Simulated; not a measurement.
# Pd2Cu2As2S4, PBE +U: a self-consistent calculation at fixed positions

Program: an electronic-structure code (development build), plane waves with its own PAW datasets. The cell is a known structure type with other elements put in, then strained and with its atoms displaced. It was generated, and needn't be a real material.

## Input

Lengths are in Å, energies in eV and positions fractional. Keys for the starting density, mixing and convergence are left out.

```yaml
crystal:
  lattice:
    - [-5.857701, 0.011587, 0.014474]
    - [-0.00929, 0.001944, 3.793947]
    - [-0.020363, 8.04177, 1.901082]
  atoms:
    - { symbol: Pd, position: [0.7597, 0.845945, 0.368816] }
    - { symbol: Pd, position: [0.260501, 0.300419, 0.633289] }
    - { symbol: Cu, position: [0.782591, 0.595527, 0.915891] }
    - { symbol: Cu, position: [0.232589, 0.500038, 0.085623] }
    - { symbol: As, position: [0.12669, 0.835756, 0.461164] }
    - { symbol: As, position: [0.624084, 0.245377, 0.527778] }
    - { symbol: S, position: [0.324833, 0.633374, 0.835199] }
    - { symbol: S, position: [0.86223, 0.479973, 0.162503] }
    - { symbol: S, position: [0.347264, 0.907076, 0.227703] }
    - { symbol: S, position: [0.833924, 0.181945, 0.769642] }
kpoints:
  mp_grid: { grid: [3, 5, 3], shift: [0.0, 0.5, 0.0] }
magnetization:
  spin_polarized: true
scf:
  occupations: { method: fermi_dirac, width: 0.0291 }
hamiltonian:
  pseudopotentials: { kind: paw }
  xc: pbe
  hubbard:
    projectors: all-electron-ortho-atomic
    sites:
      - { species: Cu, l: d, u_eff: 4.48 }
      - { species: Pd, l: d, u_eff: 2.89 }
    double_counting: amf
basis:
  ecutwfc: 420
```

## Result

- Free energy: -40518.1903 eV per cell, -4051.8190 eV per atom (its zero depends on the PAW datasets)
- Energy extrapolated to zero smearing: -40518.1846 eV per cell
- Valence electrons: 128
- k-points at the start of the run: 23
- Spin: collinear, with every site's spin moment under 0.01 μB

Electrons near each atom are the smooth valence density's integral over a sphere (radii in Å: Pd 1.40, Cu 1.40, As 1.40, S 1.32). The spheres may overlap, only waves up to 11 Å⁻¹ are summed, and the values aren't ionic charges.

| Atom | Electrons |
|---|---|
| Pd 1 | 17.53 |
| Pd 2 | 17.52 |
| Cu 3 | 18.91 |
| Cu 4 | 18.98 |
| As 5 | 14.35 |
| As 6 | 14.31 |
| S 7 | 5.43 |
| S 8 | 5.53 |
| S 9 | 5.39 |
| S 10 | 5.41 |

Long-wave Fourier components of the smooth valence density, as its integral over the cell times exp(-iG·r), in electrons:

| h k l | d, Å | Re | Im |
|---|---|---|---|
| 0 0 1 | 8.041 | -11.7 | -0.88 |
| 1 0 0 | 5.858 | 5.84 | -0.83 |
| 1 0 1 | 4.743 | 5.54 | -4.30 |
| 1 0 -1 | 4.726 | 4.91 | 3.21 |
| 0 0 2 | 4.020 | 23.7 | 1.20 |
| 0 1 1 | 3.693 | -15.8 | 2.45 |
| 0 1 0 | 3.692 | -20.8 | 6.56 |
| 1 0 2 | 3.321 | -40.0 | 7.65 |
| 1 0 -2 | 3.309 | 43.4 | -5.87 |
| 1 1 1 | 3.132 | -3.39 | -15.8 |
| 1 1 0 | 3.129 | -12.0 | 21.6 |
| 1 -1 0 | 3.118 | 8.70 | -4.87 |
| 1 -1 -1 | 3.116 | -12.1 | 5.69 |
| 0 1 2 | 3.098 | -46.3 | 18.4 |

This state isn't known to be the ground state.
